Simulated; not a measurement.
# Ca2Co2Bi4, a composed functional: a self-consistent calculation at fixed positions

Program: an electronic-structure code (development build), plane waves with its own PAW datasets. The cell is a known structure type with other elements put in, then strained and with its atoms displaced. It was generated, and needn't be a real material.

## Input

Lengths are in Å, energies in eV and positions fractional. Keys for the starting density, mixing and convergence are left out.

```yaml
crystal:
  lattice:
    - [4.32816, -0.09518, 0.047819]
    - [-0.09518, 4.382772, 0.035636]
    - [0.11774, 0.087745, 11.108896]
  atoms:
    - { symbol: Ca, position: [0.960495, 0.4757, 0.710378] }
    - { symbol: Ca, position: [0.502558, 0.994388, 0.296703] }
    - { symbol: Co, position: [0.07035, 0.027037, 0.013204] }
    - { symbol: Co, position: [0.472355, 0.455252, 0.996069] }
    - { symbol: Bi, position: [0.029976, 0.024311, 0.504345] }
    - { symbol: Bi, position: [0.475592, 0.467885, 0.490873] }
    - { symbol: Bi, position: [0.975916, 0.496435, 0.17236] }
    - { symbol: Bi, position: [0.532595, 0.025137, 0.825992] }
kpoints:
  mp_grid: { grid: [4, 4, 2], shift: [0.5, 0.0, 0.0] }
magnetization:
  spin_polarized: false
scf:
  occupations: { method: fermi_dirac }
  lower_state_search: "off"
hamiltonian:
  pseudopotentials: { kind: paw }
  xc: { exchange: rpbe, correlation: pbe }
basis:
  ecutwfc: 420
```

## Result

- Free energy: -63551.6617 eV per cell, -7943.9577 eV per atom (its zero depends on the PAW datasets)
- Energy extrapolated to zero smearing: -63551.5042 eV per cell
- Valence electrons: 114
- k-points at the start of the run: 16
- Spin: not polarised

Electrons near each atom are the smooth valence density's integral over a sphere (radii in Å: Ca 1.40, Co 1.39, Bi 1.40). The spheres may overlap, only waves up to 11 Å⁻¹ are summed, and the values aren't ionic charges.

| Atom | Electrons |
|---|---|
| Ca 1 | 8.50 |
| Ca 2 | 8.51 |
| Co 3 | 16.19 |
| Co 4 | 16.19 |
| Bi 5 | 13.08 |
| Bi 6 | 13.08 |
| Bi 7 | 12.86 |
| Bi 8 | 12.91 |

Long-wave Fourier components of the smooth valence density, as its integral over the cell times exp(-iG·r), in electrons:

| h k l | d, Å | Re | Im |
|---|---|---|---|
| 0 0 1 | 11.106 | 12.9 | -1.21 |
| 0 0 2 | 5.553 | 27.3 | -0.58 |
| 0 1 0 | 4.379 | 0.43 | -13.2 |
| 1 0 0 | 4.324 | -1.38 | -6.70 |
| 0 1 1 | 4.097 | 2.07 | 0.87 |
| 1 0 1 | 4.060 | -3.21 | -9.21 |
| 0 1 -1 | 4.051 | -2.58 | -7.66 |
| 1 0 -1 | 4.000 | 1.86 | 1.49 |
| 0 0 3 | 3.702 | -1.38 | -4.18 |
| 0 1 2 | 3.467 | 0.79 | 9.32 |
| 1 0 2 | 3.449 | -1.73 | -39.5 |
| 0 1 -2 | 3.411 | 0.07 | -24.2 |
| 1 0 -2 | 3.376 | -0.81 | 10.5 |
| 1 -1 0 | 3.147 | 13.8 | -6.49 |

This state isn't known to be the ground state.
